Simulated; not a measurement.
# TiOs, PBE: a self-consistent calculation at fixed positions

Program: an electronic-structure code (development build), plane waves with its own PAW datasets. The cell matches entry 1537945 of the Crystallography Open Database, at 0.967 times its volume per atom.

## Input

Lengths are in Å, energies in eV and positions fractional. Keys for the starting density, mixing and convergence are left out.

```yaml
crystal:
  lattice:
    - [3.045958, 0.0, 0.0]
    - [0.0, 3.045958, 0.0]
    - [0.0, 0.0, 3.045958]
  atoms:
    - { symbol: Ti, position: [0.5, 0.5, 0.5] }
    - { symbol: Os, position: [0.0, 0.0, 0.0] }
kpoints:
  mp_grid: { grid: [6, 6, 6], shift: [0.5, 0.5, 0.5] }
magnetization:
  spin_polarized: false
scf:
  occupations: { method: gaussian, width: 0.2034 }
  lower_state_search: "off"
hamiltonian:
  pseudopotentials: { kind: paw }
  xc: pbe
basis:
  ecutwfc: 420
```

## Result

- Free energy: -13885.5520 eV per cell, -6942.7760 eV per atom (its zero depends on the PAW datasets)
- Energy extrapolated to zero smearing: -13885.5444 eV per cell
- Valence electrons: 28
- k-points at the start of the run: 10
- Spin: not polarised

Electrons near each atom are the smooth valence density's integral over a sphere (radii in Å: Ti 1.40, Os 1.40). The spheres may overlap, only waves up to 11 Å⁻¹ are summed, and the values aren't ionic charges.

| Atom | Electrons |
|---|---|
| Ti 1 | 11.47 |
| Os 2 | 15.07 |

Long-wave Fourier components of the smooth valence density, as its integral over the cell times exp(-iG·r), in electrons:

| h k l | d, Å | Re | Im |
|---|---|---|---|
| 0 0 1 | 3.046 | 1.84 | 0.00 |
| 0 1 0 | 3.046 | 1.84 | 0.00 |
| 1 0 0 | 3.046 | 1.84 | 0.00 |
| 0 1 1 | 2.154 | 11.0 | 0.00 |
| 0 1 -1 | 2.154 | 11.0 | 0.00 |
| 1 0 1 | 2.154 | 11.0 | 0.00 |
| 1 0 -1 | 2.154 | 11.0 | 0.00 |
| 1 1 0 | 2.154 | 11.0 | 0.00 |
| 1 -1 0 | 2.154 | 11.0 | 0.00 |
| 1 1 1 | 1.759 | -0.12 | 0.00 |
| 1 1 -1 | 1.759 | -0.12 | 0.00 |
| 1 -1 1 | 1.759 | -0.12 | 0.00 |
| 1 -1 -1 | 1.759 | -0.12 | 0.00 |
| 0 0 2 | 1.523 | 5.68 | 0.00 |

This state isn't known to be the ground state.
